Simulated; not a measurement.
# Ba2Co2S4, PBE0: a self-consistent calculation at fixed positions

Program: an electronic-structure code (development build), plane waves with its own PAW datasets. The cell matches entry 2020225 of the Crystallography Open Database, at 1.040 times its volume per atom.

## Input

Lengths are in Å, energies in eV and positions fractional. Keys for the starting density, mixing and convergence are left out.

```yaml
crystal:
  lattice:
    - [4.63059911, 0.0, 0.0]
    - [0.0, 9.0555064, 0.0]
    - [-4.59549978, 0.0, 4.63415566]
  atoms:
    - { symbol: Ba, position: [0.0, 0.1976, 0.25] }
    - { symbol: Ba, position: [0.0, 0.8024, 0.75] }
    - { symbol: Co, position: [0.0, 0.5938, 0.25] }
    - { symbol: Co, position: [0.0, 0.4062, 0.75] }
    - { symbol: S, position: [0.0, 0.849, 0.25] }
    - { symbol: S, position: [0.0, 0.151, 0.75] }
    - { symbol: S, position: [0.5, 0.5, 0.25] }
    - { symbol: S, position: [0.5, 0.5, 0.75] }
kpoints:
  mp_grid: { grid: [4, 1, 3], shift: [0, 0, 0] }
magnetization:
  spin_polarized: false
scf:
  occupations: { method: gaussian, width: 0.0275 }
hamiltonian:
  pseudopotentials: { kind: paw }
  xc: pbe0
basis:
  ecutwfc: 420
```

## Result

The hybrid ran on the mesh above. Its free energy and density were then corrected to a 6×2×4 mesh, by adding the change that a PBE run showed between the two meshes.

- Free energy: -25774.3330 eV per cell, -3221.7916 eV per atom (its zero depends on the PAW datasets)
- Valence electrons: 78
- k-points at the start of the run: 7
- Spin: not polarised

Electrons near each atom are the smooth valence density's integral over a sphere (radii in Å: Ba 1.40, Co 1.39, S 1.32). The spheres may overlap, only waves up to 11 Å⁻¹ are summed, and the values aren't ionic charges.

| Atom | Electrons |
|---|---|
| Ba 1 | 7.30 |
| Ba 2 | 7.30 |
| Co 3 | 16.47 |
| Co 4 | 16.47 |
| S 5 | 5.34 |
| S 6 | 5.34 |
| S 7 | 5.33 |
| S 8 | 5.33 |

Long-wave Fourier components of the smooth valence density, as its integral over the cell times exp(-iG·r), in electrons:

| h k l | d, Å | Re | Im |
|---|---|---|---|
| 0 1 0 | 9.056 | -26.1 | 0.00 |
| 0 2 0 | 4.528 | 7.53 | 0.00 |
| 0 1 1 | 4.125 | 12.4 | 0.00 |
| 0 1 -1 | 4.125 | -12.4 | 0.00 |
| 1 1 -1 | 4.123 | -12.4 | 0.00 |
| 1 -1 -1 | 4.123 | 12.4 | 0.00 |
| 1 0 0 | 3.288 | 34.3 | 0.00 |
| 1 0 -2 | 3.263 | -34.1 | 0.00 |
| 0 2 1 | 3.239 | -23.0 | 0.00 |
| 0 2 -1 | 3.239 | 23.0 | 0.00 |
| 1 2 -1 | 3.237 | 23.0 | 0.00 |
| 1 -2 -1 | 3.237 | -23.0 | 0.00 |
| 1 1 0 | 3.091 | -10.1 | 0.00 |
| 1 -1 0 | 3.091 | -10.1 | 0.00 |

This state isn't known to be the ground state.
